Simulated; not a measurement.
# Ga4Se4, a composed functional: a self-consistent calculation at fixed positions

Program: an electronic-structure code (development build), plane waves with its own PAW datasets. The cell matches entry 1530863 of the Crystallography Open Database, at 1.011 times its volume per atom.

## Input

Lengths are in Å, energies in eV and positions fractional. Keys for the starting density, mixing and convergence are left out.

```yaml
crystal:
  lattice:
    - [3.76362645, 0.0, 0.0]
    - [-1.88181322, 3.25940087, 0.0]
    - [0.0, 0.0, 15.97784881]
  atoms:
    - { symbol: Ga, position: [0.3333, 0.6667, 0.9] }
    - { symbol: Ga, position: [0.6666, 0.3333, 0.4] }
    - { symbol: Ga, position: [0.3333, 0.6667, 0.6] }
    - { symbol: Ga, position: [0.6667, 0.3334, 0.1] }
    - { symbol: Se, position: [0.3333, 0.6667, 0.177] }
    - { symbol: Se, position: [0.6666, 0.3333, 0.677] }
    - { symbol: Se, position: [0.3333, 0.6667, 0.323] }
    - { symbol: Se, position: [0.6667, 0.3334, 0.823] }
kpoints:
  mp_grid: { grid: [6, 6, 2], shift: [0.0, 0.0, 0.0] }
magnetization:
  spin_polarized: false
scf:
  occupations: { method: fermi_dirac }
  lower_state_search: "off"
hamiltonian:
  pseudopotentials: { kind: paw }
  xc:
    exchange: { pbe: { weight: 1.0, kappa: 0.881, mu: 0.1542 } }
    correlation: pbe
basis:
  ecutwfc: 420
```

## Result

- Free energy: -36752.6146 eV per cell, -4594.0768 eV per atom (its zero depends on the PAW datasets)
- Energy extrapolated to zero smearing: -36752.5923 eV per cell
- Valence electrons: 116
- k-points at the start of the run: 26
- Spin: not polarised

Electrons near each atom are the smooth valence density's integral over a sphere (radii in Å: Ga 1.40, Se 1.40). The spheres may overlap, only waves up to 11 Å⁻¹ are summed, and the values aren't ionic charges.

| Atom | Electrons |
|---|---|
| Ga 1 | 11.97 |
| Ga 2 | 11.97 |
| Ga 3 | 11.97 |
| Ga 4 | 11.97 |
| Se 5 | 15.21 |
| Se 6 | 15.21 |
| Se 7 | 15.21 |
| Se 8 | 15.21 |

Long-wave Fourier components of the smooth valence density, as its integral over the cell times exp(-iG·r), in electrons:

| h k l | d, Å | Re | Im |
|---|---|---|---|
| 0 0 2 | 7.989 | -21.3 | 0.00 |
| 0 0 4 | 3.994 | -46.5 | 0.00 |
| 0 1 0 | 3.259 | -41.7 | 0.01 |
| 1 0 0 | 3.259 | -41.7 | -0.01 |
| 1 -1 0 | 3.259 | -41.8 | -0.01 |
| 0 1 1 | 3.194 | 16.0 | 0.00 |
| 0 1 -1 | 3.194 | -16.0 | 0.01 |
| 1 0 1 | 3.194 | -16.0 | 0.00 |
| 1 0 -1 | 3.194 | 16.0 | 0.01 |
| 1 -1 1 | 3.194 | 16.0 | 0.01 |
| 1 -1 -1 | 3.194 | -16.0 | -0.01 |
| 0 1 2 | 3.018 | 7.55 | 0.00 |
| 0 1 -2 | 3.018 | 7.55 | 0.00 |
| 1 0 2 | 3.018 | 7.55 | 0.00 |

This state isn't known to be the ground state.
